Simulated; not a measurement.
# Al4O6, a composed functional: a self-consistent calculation at fixed positions

Program: an electronic-structure code (development build), plane waves with its own PAW datasets. The cell matches entry 1000059 of the Crystallography Open Database, at 1.005 times its volume per atom.

## Input

Lengths are in Å, energies in eV and positions fractional. Keys for the starting density, mixing and convergence are left out.

```yaml
crystal:
  lattice:
    - [2.38184583, 1.3751636, 4.33788049]
    - [-2.38184583, 1.3751636, 4.33788049]
    - [0.0, -2.75031719, 4.33788049]
  atoms:
    - { symbol: Al, position: [0.352, 0.352, 0.352] }
    - { symbol: Al, position: [0.148, 0.148, 0.148] }
    - { symbol: Al, position: [0.648, 0.648, 0.648] }
    - { symbol: Al, position: [0.852, 0.852, 0.852] }
    - { symbol: O, position: [0.5563, 0.9437, 0.25] }
    - { symbol: O, position: [0.25, 0.5563, 0.9437] }
    - { symbol: O, position: [0.9437, 0.25, 0.5563] }
    - { symbol: O, position: [0.4437, 0.0563, 0.75] }
    - { symbol: O, position: [0.75, 0.4437, 0.0563] }
    - { symbol: O, position: [0.0563, 0.75, 0.4437] }
kpoints:
  mp_grid: { grid: [5, 5, 5], shift: [0.0, 0.0, 0.0] }
magnetization:
  spin_polarized: false
scf:
  occupations: { method: fermi_dirac }
  lower_state_search: "off"
hamiltonian:
  pseudopotentials: { kind: paw }
  xc:
    exchange: { pbe: { weight: 1.0, kappa: 0.719, mu: 0.2201 } }
    correlation: pbe
basis:
  ecutwfc: 420
```

## Result

- Free energy: -5565.4409 eV per cell, -556.5441 eV per atom (its zero depends on the PAW datasets)
- Energy extrapolated to zero smearing: -5565.4409 eV per cell
- Valence electrons: 48
- k-points at the start of the run: 19
- Spin: not polarised

Electrons near each atom are the smooth valence density's integral over a sphere (radii in Å: Al 1.40, O 0.95). The spheres may overlap, only waves up to 11 Å⁻¹ are summed, and the values aren't ionic charges.

| Atom | Electrons |
|---|---|
| Al 1 | 3.90 |
| Al 2 | 3.90 |
| Al 3 | 3.90 |
| Al 4 | 3.90 |
| O 5 | 5.91 |
| O 6 | 5.91 |
| O 7 | 5.91 |
| O 8 | 5.91 |
| O 9 | 5.91 |
| O 10 | 5.91 |

Long-wave Fourier components of the smooth valence density, as its integral over the cell times exp(-iG·r), in electrons:

| h k l | d, Å | Re | Im |
|---|---|---|---|
| 0 1 1 | 3.484 | -3.88 | 0.00 |
| 1 1 0 | 3.484 | -3.88 | 0.00 |
| 1 0 1 | 3.484 | -3.88 | 0.00 |
| 1 2 1 | 2.555 | 1.91 | 0.00 |
| 1 1 2 | 2.555 | 1.91 | 0.00 |
| 2 1 1 | 2.555 | 1.91 | 0.00 |
| 0 1 -1 | 2.382 | -10.7 | 0.00 |
| 1 0 -1 | 2.382 | -10.7 | 0.00 |
| 1 -1 0 | 2.382 | -10.7 | 0.00 |
| 2 2 2 | 2.169 | -20.6 | 0.00 |
| 0 1 2 | 2.088 | -16.5 | 0.00 |
| 0 2 1 | 2.088 | 16.5 | 0.00 |
| 1 0 2 | 2.088 | 16.5 | 0.00 |
| 1 2 0 | 2.088 | -16.5 | 0.00 |

This state isn't known to be the ground state.
